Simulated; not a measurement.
# Be2Si, r2SCAN: a self-consistent calculation at fixed positions

Program: an electronic-structure code (development build), plane waves with its own PAW datasets. The cell is a known structure type with other elements put in, at an estimated volume. It was generated, and needn't be a real material.

## Input

Lengths are in Å, energies in eV and positions fractional. Keys for the starting density, mixing and convergence are left out.

```yaml
crystal:
  lattice:
    - [0.0, 2.635594, 2.635594]
    - [2.635594, 0.0, 2.635594]
    - [2.635594, 2.635594, 0.0]
  atoms:
    - { symbol: Be, position: [0.25, 0.25, 0.25] }
    - { symbol: Be, position: [0.75, 0.75, 0.75] }
    - { symbol: Si, position: [0.0, 0.0, 0.0] }
kpoints:
  mp_grid: { grid: [6, 6, 6], shift: [0.0, 0.0, 0.0] }
magnetization:
  spin_polarized: false
scf:
  occupations: { method: fermi_dirac, width: 0.0671 }
  lower_state_search: "off"
hamiltonian:
  pseudopotentials: { kind: paw }
  xc: r2scan
basis:
  ecutwfc: 500
```

## Result

- Free energy: -824.9708 eV per cell, -274.9903 eV per atom (its zero depends on the PAW datasets)
- Energy extrapolated to zero smearing: -824.9687 eV per cell
- Valence electrons: 8
- k-points at the start of the run: 16
- Spin: not polarised

Electrons near each atom are the smooth valence density's integral over a sphere (radii in Å: Be 1.31, Si 1.40). The spheres may overlap, only waves up to 11 Å⁻¹ are summed, and the values aren't ionic charges.

| Atom | Electrons |
|---|---|
| Be 1 | 2.04 |
| Be 2 | 2.04 |
| Si 3 | 3.80 |

Long-wave Fourier components of the smooth valence density, as its integral over the cell times exp(-iG·r), in electrons:

| h k l | d, Å | Re | Im |
|---|---|---|---|
| 0 0 1 | 3.043 | 1.18 | 0.00 |
| 0 1 0 | 3.043 | 1.18 | 0.00 |
| 1 0 0 | 3.043 | 1.18 | 0.00 |
| 1 1 1 | 3.043 | 1.18 | 0.00 |
| 0 1 -1 | 1.864 | -0.15 | 0.00 |
| 1 0 -1 | 1.864 | -0.15 | 0.00 |
| 1 1 2 | 1.864 | -0.15 | 0.00 |
| 1 2 1 | 1.864 | -0.15 | 0.00 |
| 1 -1 0 | 1.864 | -0.15 | 0.00 |
| 2 1 1 | 1.864 | -0.15 | 0.00 |
| 0 1 2 | 1.589 | -0.26 | 0.00 |
| 0 2 1 | 1.589 | -0.26 | 0.00 |
| 1 0 2 | 1.589 | -0.26 | 0.00 |
| 1 1 -1 | 1.589 | -0.26 | 0.00 |

This state isn't known to be the ground state.
